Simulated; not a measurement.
# Ca2Sr2C3O9, PBE: a self-consistent calculation at fixed positions

Program: an electronic-structure code (development build), plane waves with its own PAW datasets. The cell is a slab in vacuum. It was generated, and needn't be a real material.

## Input

Lengths are in Å, energies in eV and positions fractional. Keys for the starting density, mixing and convergence are left out.

```yaml
crystal:
  lattice:
    - [5.165326, 0.0, 0.0]
    - [0.037076, -7.382239, 0.0]
    - [0.0, 0.0, 14.456216]
  atoms:
    - { symbol: Ca, position: [0.499295, 0.554757, 0.273315] }
    - { symbol: Ca, position: [0.48842, 0.052534, 0.213991] }
    - { symbol: Sr, position: [0.987641, 0.967359, 0.047359] }
    - { symbol: Sr, position: [0.512593, 0.674705, 0.046294] }
    - { symbol: C, position: [0.989027, 0.730839, 0.213791] }
    - { symbol: C, position: [0.000233, 0.213282, 0.274385] }
    - { symbol: O, position: [0.008631, 0.62053, 0.282242] }
    - { symbol: O, position: [0.004204, 0.117643, 0.196543] }
    - { symbol: O, position: [0.77156, 0.771793, 0.16707] }
    - { symbol: O, position: [0.234609, 0.267928, 0.322699] }
    - { symbol: O, position: [0.224304, 0.773245, 0.168064] }
    - { symbol: O, position: [0.7627, 0.269809, 0.328739] }
    - { symbol: C, position: [0.488388, 0.278582, 0.0464] }
    - { symbol: O, position: [0.485874, 0.090859, 0.041295] }
    - { symbol: O, position: [0.495852, 0.863057, 0.364089] }
    - { symbol: O, position: [0.505647, 0.3651, 0.127391] }
kpoints:
  mp_grid: { grid: [4, 3, 1], shift: [0.5, 0.5, 0.0] }
magnetization:
  spin_polarized: false
scf:
  occupations: { method: cold, width: 0.0163 }
  lower_state_search: "off"
hamiltonian:
  pseudopotentials: { kind: paw }
  xc: pbe
basis:
  ecutwfc: 420
```

## Result

- Free energy: -16582.1126 eV per cell, -1036.3820 eV per atom (its zero depends on the PAW datasets)
- Energy extrapolated to zero smearing: -16582.1120 eV per cell
- Valence electrons: 106
- k-points at the start of the run: 6
- Spin: not polarised

Electrons near each atom are the smooth valence density's integral over a sphere (radii in Å: Ca 1.40, Sr 1.40, C 1.06, O 0.95). The spheres may overlap, only waves up to 11 Å⁻¹ are summed, and the values aren't ionic charges.

| Atom | Electrons |
|---|---|
| Ca 1 | 8.32 |
| Ca 2 | 8.42 |
| Sr 3 | 8.06 |
| Sr 4 | 8.10 |
| C 5 | 5.32 |
| C 6 | 4.64 |
| O 7 | 5.86 |
| O 8 | 5.89 |
| O 9 | 5.93 |
| O 10 | 5.65 |
| O 11 | 5.83 |
| O 12 | 5.58 |
| C 13 | 4.56 |
| O 14 | 5.80 |
| O 15 | 5.31 |
| O 16 | 5.84 |

Long-wave Fourier components of the smooth valence density, as its integral over the cell times exp(-iG·r), in electrons:

| h k l | d, Å | Re | Im |
|---|---|---|---|
| 0 0 1 | 14.456 | 29.7 | -75.8 |
| 0 1 0 | 7.382 | 9.37 | 2.61 |
| 0 0 2 | 7.228 | -23.8 | -17.5 |
| 0 1 1 | 6.575 | 10.1 | 2.24 |
| 0 1 -1 | 6.575 | 8.06 | 8.25 |
| 1 0 0 | 5.165 | -15.7 | -0.43 |
| 0 1 2 | 5.165 | 14.5 | -7.29 |
| 0 1 -2 | 5.165 | -1.24 | 9.43 |
| 1 0 1 | 4.864 | -8.56 | 6.95 |
| 1 0 -1 | 4.864 | -7.06 | -6.33 |
| 0 0 3 | 4.819 | 11.5 | 2.96 |
| 1 1 0 | 4.242 | 4.49 | 1.20 |
| 1 -1 0 | 4.222 | 6.49 | -2.79 |
| 1 0 2 | 4.202 | -8.00 | 4.20 |

This state isn't known to be the ground state.
